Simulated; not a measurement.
# Cu2As4, PBE: a self-consistent calculation at fixed positions

Program: an electronic-structure code (development build), plane waves with its own PAW datasets. The cell is a known structure type with other elements put in, at an estimated volume. It was generated, and needn't be a real material.

## Input

Lengths are in Å, energies in eV and positions fractional. Keys for the starting density, mixing and convergence are left out.

```yaml
crystal:
  lattice:
    - [4.878248, 0.0, 0.0]
    - [0.0, 5.941104, 0.0]
    - [0.0, 0.0, 3.633414]
  atoms:
    - { symbol: Cu, position: [0.0, 0.0, 0.0] }
    - { symbol: Cu, position: [0.5, 0.5, 0.5] }
    - { symbol: As, position: [0.2017, 0.3691, 0.0] }
    - { symbol: As, position: [0.7983, 0.6309, 0.0] }
    - { symbol: As, position: [0.7017, 0.1309, 0.5] }
    - { symbol: As, position: [0.2983, 0.8691, 0.5] }
kpoints:
  mp_grid: { grid: [4, 3, 5], shift: [0.5, 0.0, 0.0] }
magnetization:
  spin_polarized: false
scf:
  occupations: { method: gaussian, width: 0.0272 }
  lower_state_search: "off"
hamiltonian:
  pseudopotentials: { kind: paw }
  xc: pbe
basis:
  ecutwfc: 420
```

## Result

- Free energy: -32674.4109 eV per cell, -5445.7351 eV per atom (its zero depends on the PAW datasets)
- Energy extrapolated to zero smearing: -32674.4101 eV per cell
- Valence electrons: 98
- k-points at the start of the run: 12
- Spin: not polarised

Electrons near each atom are the smooth valence density's integral over a sphere (radii in Å: Cu 1.40, As 1.40). The spheres may overlap, only waves up to 11 Å⁻¹ are summed, and the values aren't ionic charges.

| Atom | Electrons |
|---|---|
| Cu 1 | 18.99 |
| Cu 2 | 18.99 |
| As 3 | 14.05 |
| As 4 | 14.05 |
| As 5 | 14.05 |
| As 6 | 14.05 |

Long-wave Fourier components of the smooth valence density, as its integral over the cell times exp(-iG·r), in electrons:

| h k l | d, Å | Re | Im |
|---|---|---|---|
| 1 1 0 | 3.770 | 22.5 | 0.00 |
| 1 -1 0 | 3.770 | 22.5 | 0.00 |
| 0 1 1 | 3.100 | 1.66 | 0.00 |
| 0 1 -1 | 3.100 | 1.66 | 0.00 |
| 0 2 0 | 2.971 | 26.0 | 0.00 |
| 1 0 1 | 2.914 | 40.4 | 0.00 |
| 1 0 -1 | 2.914 | 40.4 | 0.00 |
| 1 1 1 | 2.616 | -25.4 | 0.00 |
| 1 1 -1 | 2.616 | -25.4 | 0.00 |
| 1 -1 1 | 2.616 | 25.4 | 0.00 |
| 1 -1 -1 | 2.616 | 25.4 | 0.00 |
| 1 2 0 | 2.537 | 33.7 | 0.00 |
| 1 -2 0 | 2.537 | -33.7 | 0.00 |
| 2 0 0 | 2.439 | -2.25 | 0.00 |

This state isn't known to be the ground state.
